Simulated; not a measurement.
# Pt2La, a composed functional: a self-consistent calculation at fixed positions

Program: an electronic-structure code (development build), plane waves with its own PAW datasets. The cell is a known structure type with other elements put in, at an estimated volume. It was generated, and needn't be a real material.

## Input

Lengths are in Å, energies in eV and positions fractional. Keys for the starting density, mixing and convergence are left out.

```yaml
crystal:
  lattice:
    - [0.0, 4.268473, 0.0]
    - [4.268473, 0.0, 0.0]
    - [2.134236, 2.134236, -5.100174]
  atoms:
    - { symbol: Pt, position: [0.75, 0.25, 0.5] }
    - { symbol: Pt, position: [0.25, 0.75, 0.5] }
    - { symbol: La, position: [0.0, 0.0, 0.0] }
kpoints:
  mp_grid: { grid: [3, 3, 2], shift: [0, 0, 0] }
magnetization:
  spin_polarized: false
scf:
  occupations: { method: fermi_dirac }
hamiltonian:
  pseudopotentials: { kind: paw }
  xc:
    exchange: hjs_pbesol
    correlation: pbesol
    exx: { coeff: 0.17, omega: 0.227 }
basis:
  ecutwfc: 420
```

## Result

The hybrid ran on the mesh above. Its free energy and density were then corrected to a 5×5×4 mesh, by adding the change that a PBEsol run showed between the two meshes.

- Free energy: -31000.0671 eV per cell, -10333.3557 eV per atom (its zero depends on the PAW datasets)
- Valence electrons: 47
- k-points at the start of the run: 8
- Spin: not polarised

Electrons near each atom are the smooth valence density's integral over a sphere (radii in Å: Pt 1.40, La 1.40). The spheres may overlap, only waves up to 11 Å⁻¹ are summed, and the values aren't ionic charges.

| Atom | Electrons |
|---|---|
| Pt 1 | 16.73 |
| Pt 2 | 16.73 |
| La 3 | 8.01 |

Long-wave Fourier components of the smooth valence density, as its integral over the cell times exp(-iG·r), in electrons:

| h k l | d, Å | Re | Im |
|---|---|---|---|
| 0 0 1 | 5.100 | -23.0 | 0.00 |
| 0 1 1 | 3.938 | 5.71 | 0.00 |
| 1 0 1 | 3.938 | 5.71 | 0.00 |
| 0 1 0 | 3.938 | 5.71 | 0.00 |
| 1 0 0 | 3.938 | 5.71 | 0.00 |
| 1 1 1 | 3.018 | -17.7 | 0.00 |
| 1 -1 0 | 3.018 | -17.7 | 0.00 |
| 0 1 2 | 2.659 | 3.14 | 0.00 |
| 1 0 2 | 2.659 | 3.14 | 0.00 |
| 0 1 -1 | 2.659 | 3.14 | 0.00 |
| 1 0 -1 | 2.659 | 3.14 | 0.00 |
| 1 -1 1 | 2.598 | 21.7 | 0.00 |
| 1 -1 -1 | 2.598 | 21.7 | 0.00 |
| 1 1 0 | 2.598 | 21.7 | 0.00 |

This state isn't known to be the ground state.
